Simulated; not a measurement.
# LaAuGe3, PBE: a self-consistent calculation at fixed positions

Program: an electronic-structure code (development build), plane waves with its own PAW datasets. The cell is a known structure type with other elements put in, then strained and with its atoms displaced. It was generated, and needn't be a real material.

## Input

Lengths are in Å, energies in eV and positions fractional. Keys for the starting density, mixing and convergence are left out.

```yaml
crystal:
  lattice:
    - [0.019098, 4.377838, 0.027238]
    - [4.436992, 0.019098, -0.015865]
    - [2.247393, 2.16525, -5.426736]
  atoms:
    - { symbol: La, position: [0.182845, 0.148918, 0.694428] }
    - { symbol: Au, position: [0.563777, 0.569297, 0.941877] }
    - { symbol: Ge, position: [0.858741, 0.367779, 0.218334] }
    - { symbol: Ge, position: [0.357767, 0.910575, 0.261419] }
    - { symbol: Ge, position: [0.755282, 0.758868, 0.474169] }
kpoints:
  mp_grid: { grid: [5, 5, 4], shift: [0.5, 0.5, 0.0] }
magnetization:
  spin_polarized: false
scf:
  occupations: { method: fermi_dirac }
  lower_state_search: "off"
hamiltonian:
  pseudopotentials: { kind: paw }
  xc: pbe
basis:
  ecutwfc: 420
```

## Result

- Free energy: -32285.9431 eV per cell, -6457.1886 eV per atom (its zero depends on the PAW datasets)
- Energy extrapolated to zero smearing: -32285.8952 eV per cell
- Valence electrons: 72
- k-points at the start of the run: 51
- Spin: not polarised

Electrons near each atom are the smooth valence density's integral over a sphere (radii in Å: La 1.40, Au 1.40, Ge 1.40). The spheres may overlap, only waves up to 11 Å⁻¹ are summed, and the values aren't ionic charges.

| Atom | Electrons |
|---|---|
| La 1 | 8.21 |
| Au 2 | 17.99 |
| Ge 3 | 13.02 |
| Ge 4 | 13.00 |
| Ge 5 | 13.22 |

Long-wave Fourier components of the smooth valence density, as its integral over the cell times exp(-iG·r), in electrons:

| h k l | d, Å | Re | Im |
|---|---|---|---|
| 0 0 1 | 5.432 | 1.96 | -13.1 |
| 0 1 1 | 4.118 | -14.3 | -9.19 |
| 0 1 0 | 4.097 | -6.97 | 10.1 |
| 1 0 0 | 4.078 | -10.5 | 11.3 |
| 1 0 1 | 4.043 | -6.97 | -4.00 |
| 1 1 1 | 3.130 | 5.80 | -7.01 |
| 1 -1 0 | 3.103 | 6.79 | -4.04 |
| 0 1 2 | 2.815 | -21.8 | 11.5 |
| 1 0 -1 | 2.807 | -11.4 | 0.16 |
| 0 1 -1 | 2.796 | -13.0 | -2.15 |
| 1 0 2 | 2.773 | -11.9 | 4.26 |
| 1 1 0 | 2.716 | -3.32 | -28.0 |
| 0 0 2 | 2.716 | -3.29 | 5.74 |
| 1 -1 -1 | 2.710 | 1.54 | -22.2 |

This state isn't known to be the ground state.
